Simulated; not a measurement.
# Bi4La2Au2, a composed functional: a self-consistent calculation at fixed positions

Program: an electronic-structure code (development build), plane waves with its own PAW datasets. The cell is strained, with displaced atoms. It was generated, and needn't be a real material.

## Input

Lengths are in Å, energies in eV and positions fractional. Keys for the starting density, mixing and convergence are left out.

```yaml
crystal:
  lattice:
    - [4.637559, -0.018881, -0.021315]
    - [-0.018881, 4.593435, 0.056891]
    - [-0.04581, 0.122274, 9.612296]
  atoms:
    - { symbol: Bi, position: [0.259826, 0.249811, 0.831621] }
    - { symbol: Bi, position: [0.769027, 0.761842, 0.176867] }
    - { symbol: La, position: [0.752206, 0.756406, 0.763041] }
    - { symbol: La, position: [0.240936, 0.255992, 0.232471] }
    - { symbol: Bi, position: [0.743277, 0.249679, 0.481443] }
    - { symbol: Bi, position: [0.25242, 0.750365, 0.502678] }
    - { symbol: Au, position: [0.728378, 0.24993, 0.015029] }
    - { symbol: Au, position: [0.223259, 0.773386, 0.994331] }
kpoints:
  mp_grid: { grid: [4, 4, 2], shift: [0.0, 0.0, 0.0] }
magnetization:
  spin_polarized: false
scf:
  occupations: { method: fermi_dirac }
  lower_state_search: "off"
hamiltonian:
  pseudopotentials: { kind: paw }
  xc: { exchange: r2scan, correlation: pbe }
basis:
  ecutwfc: 500
```

## Result

- Free energy: -88493.2139 eV per cell, -11061.6517 eV per atom (its zero depends on the PAW datasets)
- Energy extrapolated to zero smearing: -88493.1725 eV per cell
- Valence electrons: 120
- k-points at the start of the run: 20
- Spin: not polarised

Electrons near each atom are the smooth valence density's integral over a sphere (radii in Å: Bi 1.40, La 1.40, Au 1.40). The spheres may overlap, only waves up to 11 Å⁻¹ are summed, and the values aren't ionic charges.

| Atom | Electrons |
|---|---|
| Bi 1 | 13.05 |
| Bi 2 | 13.06 |
| La 3 | 8.22 |
| La 4 | 8.28 |
| Bi 5 | 12.91 |
| Bi 6 | 12.90 |
| Au 7 | 18.05 |
| Au 8 | 18.06 |

Long-wave Fourier components of the smooth valence density, as its integral over the cell times exp(-iG·r), in electrons:

| h k l | d, Å | Re | Im |
|---|---|---|---|
| 0 0 1 | 9.610 | 23.1 | -2.77 |
| 0 0 2 | 4.805 | 26.6 | 0.71 |
| 1 0 0 | 4.637 | 0.98 | -0.02 |
| 0 1 0 | 4.592 | 3.15 | -0.24 |
| 1 0 -1 | 4.192 | -8.09 | 1.04 |
| 0 1 1 | 4.184 | 5.37 | -0.98 |
| 1 0 1 | 4.162 | 10.8 | -2.22 |
| 0 1 -1 | 4.104 | -0.55 | -0.70 |
| 0 1 2 | 3.362 | 13.3 | -0.82 |
| 1 0 -2 | 3.352 | -14.4 | -0.21 |
| 1 0 2 | 3.321 | 12.8 | -2.08 |
| 0 1 -2 | 3.279 | -10.0 | -0.18 |
| 1 -1 0 | 3.276 | -15.6 | -6.26 |
| 1 1 0 | 3.250 | 16.3 | 4.55 |

This state isn't known to be the ground state.
